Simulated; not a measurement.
# La2Cu8P6, PBE: a self-consistent calculation at fixed positions

Program: an electronic-structure code (development build), plane waves with its own PAW datasets. The cell is strained, with displaced atoms. It was generated, and needn't be a real material.

## Input

Lengths are in Å, energies in eV and positions fractional. Keys for the starting density, mixing and convergence are left out.

```yaml
crystal:
  lattice:
    - [5.818925, -0.01817, -0.014601]
    - [-0.01817, 5.802483, 0.010518]
    - [-0.018548, 0.013362, 7.419441]
  atoms:
    - { symbol: La, position: [0.239055, 0.248452, 0.010943] }
    - { symbol: La, position: [0.740323, 0.743414, 0.983636] }
    - { symbol: Cu, position: [0.485946, 0.030716, 0.669008] }
    - { symbol: Cu, position: [0.470474, 0.463711, 0.685959] }
    - { symbol: Cu, position: [0.021675, 0.48194, 0.690721] }
    - { symbol: Cu, position: [0.019067, 0.005326, 0.683356] }
    - { symbol: Cu, position: [0.004193, 0.981185, 0.328326] }
    - { symbol: Cu, position: [0.990284, 0.509284, 0.316345] }
    - { symbol: Cu, position: [0.524691, 0.537132, 0.317938] }
    - { symbol: Cu, position: [0.4943, 0.975552, 0.324869] }
    - { symbol: P, position: [0.764055, 0.248522, 0.849544] }
    - { symbol: P, position: [0.25015, 0.744865, 0.847776] }
    - { symbol: P, position: [0.250979, 0.748666, 0.144716] }
    - { symbol: P, position: [0.723047, 0.262793, 0.15729] }
    - { symbol: P, position: [0.237608, 0.224011, 0.474726] }
    - { symbol: P, position: [0.765741, 0.742506, 0.520304] }
kpoints:
  mp_grid: { grid: [3, 3, 3], shift: [0.5, 0.5, 0.5] }
magnetization:
  spin_polarized: false
scf:
  occupations: { method: fermi_dirac }
  lower_state_search: "off"
hamiltonian:
  pseudopotentials: { kind: paw }
  xc: pbe
basis:
  ecutwfc: 420
```

## Result

- Free energy: -70043.2150 eV per cell, -4377.7009 eV per atom (its zero depends on the PAW datasets)
- Energy extrapolated to zero smearing: -70043.1507 eV per cell
- Valence electrons: 204
- k-points at the start of the run: 14
- Spin: not polarised

Electrons near each atom are the smooth valence density's integral over a sphere (radii in Å: La 1.40, Cu 1.40, P 1.39). The spheres may overlap, only waves up to 11 Å⁻¹ are summed, and the values aren't ionic charges.

| Atom | Electrons |
|---|---|
| La 1 | 8.35 |
| La 2 | 8.32 |
| Cu 3 | 18.74 |
| Cu 4 | 18.69 |
| Cu 5 | 18.79 |
| Cu 6 | 18.83 |
| Cu 7 | 18.79 |
| Cu 8 | 18.69 |
| Cu 9 | 18.78 |
| Cu 10 | 18.78 |
| P 11 | 4.81 |
| P 12 | 4.89 |
| P 13 | 4.89 |
| P 14 | 4.77 |
| P 15 | 4.84 |
| P 16 | 4.71 |

Long-wave Fourier components of the smooth valence density, as its integral over the cell times exp(-iG·r), in electrons:

| h k l | d, Å | Re | Im |
|---|---|---|---|
| 0 0 1 | 7.419 | -41.8 | 0.94 |
| 1 0 0 | 5.819 | 0.67 | -6.64 |
| 0 1 0 | 5.802 | 0.16 | -0.03 |
| 1 0 -1 | 4.590 | -7.62 | 0.83 |
| 0 1 1 | 4.579 | 9.73 | -0.15 |
| 1 0 1 | 4.568 | 9.36 | 3.81 |
| 0 1 -1 | 4.563 | -19.8 | 0.09 |
| 1 -1 0 | 4.122 | 7.70 | -4.21 |
| 1 1 0 | 4.096 | -8.89 | -3.21 |
| 0 0 2 | 3.710 | -68.1 | 2.80 |
| 1 -1 -1 | 3.612 | -0.47 | 1.23 |
| 1 -1 1 | 3.594 | 0.29 | 4.50 |
| 1 1 -1 | 3.587 | 13.3 | 0.13 |
| 1 1 1 | 3.584 | -10.6 | 0.41 |

This state isn't known to be the ground state.
